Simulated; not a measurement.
# Li2Mn4O8, LDA +U: a self-consistent calculation at fixed positions

Program: an electronic-structure code (development build), plane waves with its own PAW datasets. The cell matches entry 1513966 of the Crystallography Open Database, at 0.972 times its volume per atom.

## Input

Lengths are in Å, energies in eV and positions fractional. Keys for the starting density, mixing and convergence are left out.

```yaml
crystal:
  lattice:
    - [0.0, 4.08073745, 4.08073745]
    - [4.08073745, 0.0, 4.08073745]
    - [4.08073745, 4.08073745, 0.0]
  atoms:
    - { symbol: Li, position: [0.0, 0.0, 0.0] }
    - { symbol: Li, position: [0.25, 0.25, 0.25] }
    - { symbol: Mn, position: [0.625, 0.625, 0.625] }
    - { symbol: Mn, position: [0.125, 0.625, 0.625] }
    - { symbol: Mn, position: [0.625, 0.625, 0.125] }
    - { symbol: Mn, position: [0.625, 0.125, 0.625] }
    - { symbol: O, position: [0.387, 0.387, 0.387] }
    - { symbol: O, position: [0.411, 0.863, 0.863] }
    - { symbol: O, position: [0.387, 0.387, 0.839] }
    - { symbol: O, position: [0.863, 0.411, 0.863] }
    - { symbol: O, position: [0.839, 0.387, 0.387] }
    - { symbol: O, position: [0.863, 0.863, 0.863] }
    - { symbol: O, position: [0.387, 0.839, 0.387] }
    - { symbol: O, position: [0.863, 0.863, 0.411] }
kpoints:
  mp_grid: { grid: [4, 4, 4], shift: [0.0, 0.0, 0.0] }
magnetization:
  spin_polarized: true
scf:
  occupations: { method: fermi_dirac }
hamiltonian:
  pseudopotentials: { kind: paw }
  xc: lda
  hubbard:
    projectors: all-electron-ortho-atomic
    sites: [{ species: Mn, l: d, u: 1.82, j: 0.78 }]
basis:
  ecutwfc: 420
```

## Result

- Free energy: -20213.8458 eV per cell, -1443.8461 eV per atom (its zero depends on the PAW datasets)
- Energy extrapolated to zero smearing: -20213.7700 eV per cell
- Valence electrons: 114
- k-points at the start of the run: 8
- Spin: collinear
- Total spin moment of the cell: about 10.0 μB

Electrons near each atom are the smooth valence density's integral over a sphere (radii in Å: Li 1.40, Mn 1.40, O 0.95). The spheres may overlap, only waves up to 11 Å⁻¹ are summed, and the values aren't ionic charges. The spin moments are the program's own, from other spheres that don't overlap.

| Atom | Electrons | Spin moment, μB |
|---|---|---|
| Li 1 | 3.74 | 0.01 |
| Li 2 | 3.74 | 0.01 |
| Mn 3 | 15.58 | 2.09 |
| Mn 4 | 15.58 | 2.09 |
| Mn 5 | 15.58 | 2.09 |
| Mn 6 | 15.58 | 2.09 |
| O 7 | 5.69 | 0.04 |
| O 8 | 5.69 | 0.04 |
| O 9 | 5.69 | 0.04 |
| O 10 | 5.69 | 0.04 |
| O 11 | 5.69 | 0.04 |
| O 12 | 5.69 | 0.04 |
| O 13 | 5.69 | 0.04 |
| O 14 | 5.69 | 0.04 |

Long-wave Fourier components of the smooth valence density, as its integral over the cell times exp(-iG·r), in electrons:

| h k l | d, Å | Re | Im |
|---|---|---|---|
| 0 0 1 | 4.712 | -18.7 | 18.7 |
| 0 1 0 | 4.712 | -18.7 | 18.7 |
| 1 0 0 | 4.712 | -18.7 | 18.7 |
| 1 1 1 | 4.712 | -18.7 | -18.7 |
| 0 1 -1 | 2.885 | 4.46 | 0.00 |
| 1 0 -1 | 2.885 | 4.46 | 0.00 |
| 1 1 2 | 2.885 | 4.46 | 0.00 |
| 1 -1 0 | 2.885 | 4.46 | 0.00 |
| 1 2 1 | 2.885 | 4.46 | 0.00 |
| 2 1 1 | 2.885 | 4.46 | 0.00 |
| 0 1 2 | 2.461 | 13.6 | 13.6 |
| 0 2 1 | 2.461 | 13.6 | 13.6 |
| 1 0 2 | 2.461 | 13.6 | 13.6 |
| 1 1 -1 | 2.461 | 13.6 | -13.6 |

This state isn't known to be the ground state.
